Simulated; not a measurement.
# Ni6MnS8, revPBE +U: a self-consistent calculation at fixed positions

Program: an electronic-structure code (development build), plane waves with its own PAW datasets. The cell is a known structure type with other elements put in, then strained and with its atoms displaced. It was generated, and needn't be a real material.

## Input

Lengths are in Å, energies in eV and positions fractional. Keys for the starting density, mixing and convergence are left out.

```yaml
crystal:
  lattice:
    - [-0.033566, 5.094207, 5.025645]
    - [5.024688, -0.091928, 5.084007]
    - [4.97703, 5.104911, -0.04427]
  atoms:
    - { symbol: Ni, position: [0.501968, 0.996556, 0.980241] }
    - { symbol: Ni, position: [0.549667, 0.979003, 0.485689] }
    - { symbol: Ni, position: [0.042921, 0.495129, 0.498797] }
    - { symbol: Ni, position: [0.950331, 0.491427, 0.055928] }
    - { symbol: Ni, position: [0.532659, 0.482453, 0.058307] }
    - { symbol: Ni, position: [0.951672, 0.017486, 0.532092] }
    - { symbol: Mn, position: [0.995241, 0.002538, 0.020287] }
    - { symbol: S, position: [0.246306, 0.228566, 0.265601] }
    - { symbol: S, position: [0.723687, 0.775785, 0.754016] }
    - { symbol: S, position: [0.766589, 0.22348, 0.24274] }
    - { symbol: S, position: [0.294147, 0.738937, 0.186813] }
    - { symbol: S, position: [0.193658, 0.779987, 0.758468] }
    - { symbol: S, position: [0.783999, 0.191275, 0.801367] }
    - { symbol: S, position: [0.253384, 0.21307, 0.78042] }
    - { symbol: S, position: [0.776082, 0.774234, 0.191187] }
kpoints:
  mp_grid: { grid: [3, 3, 3], shift: [0.0, 0.5, 0.5] }
magnetization:
  spin_polarized: false
scf:
  occupations: { method: fermi_dirac }
  lower_state_search: "off"
hamiltonian:
  pseudopotentials: { kind: paw }
  xc: revpbe
  hubbard:
    projectors: all-electron-ortho-atomic
    sites:
      - { species: Mn, l: d, u_eff: 1.65 }
      - { species: Ni, l: d, u_eff: 6.9 }
basis:
  ecutwfc: 420
```

## Result

- Free energy: -46178.0114 eV per cell, -3078.5341 eV per atom (its zero depends on the PAW datasets)
- Energy extrapolated to zero smearing: -46177.7771 eV per cell
- Valence electrons: 171
- k-points at the start of the run: 14
- Spin: not polarised

Electrons near each atom are the smooth valence density's integral over a sphere (radii in Å: Ni 1.38, Mn 1.40, S 1.32). The spheres may overlap, only waves up to 11 Å⁻¹ are summed, and the values aren't ionic charges.

| Atom | Electrons |
|---|---|
| Ni 1 | 17.72 |
| Ni 2 | 17.42 |
| Ni 3 | 17.14 |
| Ni 4 | 17.51 |
| Ni 5 | 17.82 |
| Ni 6 | 17.55 |
| Mn 7 | 14.94 |
| S 8 | 5.13 |
| S 9 | 5.31 |
| S 10 | 5.52 |
| S 11 | 5.45 |
| S 12 | 5.09 |
| S 13 | 5.31 |
| S 14 | 5.22 |
| S 15 | 5.34 |

Eigenvalues of the Hubbard occupation matrices (for one spin):

- Ni 1 3d: 0.71 0.76 0.98 0.98 0.98
- Ni 2 3d: 0.59 0.90 0.98 0.98 0.98
- Ni 3 3d: 0.57 0.93 0.99 0.99 0.99
- Ni 4 3d: 0.60 0.91 0.97 0.98 0.98
- Ni 5 3d: 0.65 0.91 0.97 0.97 0.97
- Ni 6 3d: 0.64 0.85 0.98 0.98 0.99
- Mn 7 3d: 0.43 0.46 0.59 0.65 0.77

Long-wave Fourier components of the smooth valence density, as its integral over the cell times exp(-iG·r), in electrons:

| h k l | d, Å | Re | Im |
|---|---|---|---|
| 0 1 0 | 5.940 | 19.7 | -2.36 |
| 0 0 1 | 5.867 | 17.6 | -9.18 |
| 1 0 0 | 5.851 | 14.2 | 14.8 |
| 1 1 1 | 5.800 | 12.3 | -16.4 |
| 1 0 1 | 5.144 | -16.1 | 6.53 |
| 1 1 0 | 5.076 | -17.7 | 3.05 |
| 0 1 1 | 5.017 | -17.4 | 15.5 |
| 0 1 -1 | 3.650 | -13.7 | -15.0 |
| 1 -1 0 | 3.621 | -16.2 | 11.3 |
| 2 1 1 | 3.578 | -14.2 | 3.81 |
| 1 2 1 | 3.573 | -16.6 | 7.93 |
| 1 0 -1 | 3.564 | -19.6 | 1.27 |
| 1 1 2 | 3.563 | -20.9 | -12.7 |
| 1 -1 1 | 3.123 | 6.85 | -20.1 |

This state isn't known to be the ground state.
